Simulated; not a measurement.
# AgHg2Ti, PBE: a self-consistent calculation at fixed positions

Program: an electronic-structure code (development build), plane waves with its own PAW datasets. The cell is strained, with displaced atoms. It was generated, and needn't be a real material.

## Input

Lengths are in Å, energies in eV and positions fractional. Keys for the starting density, mixing and convergence are left out.

```yaml
crystal:
  lattice:
    - [4.200405, -0.007982, 0.002127]
    - [-0.007982, 4.199208, -0.003521]
    - [0.002081, -0.003445, 4.112502]
  atoms:
    - { symbol: Ag, position: [0.011325, 0.984638, 0.032184] }
    - { symbol: Hg, position: [0.99421, 0.416881, 0.481909] }
    - { symbol: Hg, position: [0.524216, 0.031708, 0.539179] }
    - { symbol: Ti, position: [0.464248, 0.483808, 0.967058] }
kpoints:
  mp_grid: { grid: [4, 4, 5], shift: [0.5, 0.5, 0.5] }
magnetization:
  spin_polarized: false
scf:
  occupations: { method: fermi_dirac }
  lower_state_search: "off"
hamiltonian:
  pseudopotentials: { kind: paw }
  xc: pbe
basis:
  ecutwfc: 420
```

## Result

- Free energy: -37715.5775 eV per cell, -9428.8944 eV per atom (its zero depends on the PAW datasets)
- Energy extrapolated to zero smearing: -37715.5055 eV per cell
- Valence electrons: 71
- k-points at the start of the run: 40
- Spin: not polarised

Electrons near each atom are the smooth valence density's integral over a sphere (radii in Å: Ag 1.40, Hg 1.40, Ti 1.40). The spheres may overlap, only waves up to 11 Å⁻¹ are summed, and the values aren't ionic charges.

| Atom | Electrons |
|---|---|
| Ag 1 | 18.23 |
| Hg 2 | 18.88 |
| Hg 3 | 18.87 |
| Ti 4 | 10.76 |

Long-wave Fourier components of the smooth valence density, as its integral over the cell times exp(-iG·r), in electrons:

| h k l | d, Å | Re | Im |
|---|---|---|---|
| 1 0 0 | 4.200 | 6.58 | -0.21 |
| 0 1 0 | 4.199 | 7.94 | -10.2 |
| 0 0 1 | 4.112 | -6.59 | 0.83 |
| 1 -1 0 | 2.975 | -3.85 | 3.98 |
| 1 1 0 | 2.964 | -2.79 | 0.36 |
| 0 1 -1 | 2.941 | 3.83 | 8.68 |
| 1 0 1 | 2.940 | 4.69 | -13.0 |
| 1 0 -1 | 2.937 | 5.20 | 3.61 |
| 0 1 1 | 2.936 | 4.40 | 9.05 |
| 1 -1 1 | 2.413 | 34.5 | -7.46 |
| 1 -1 -1 | 2.408 | 34.1 | -2.88 |
| 1 1 -1 | 2.405 | 34.9 | 6.29 |
| 1 1 1 | 2.404 | 31.3 | 1.76 |
| 2 0 0 | 2.100 | 29.7 | -0.91 |

This state isn't known to be the ground state.
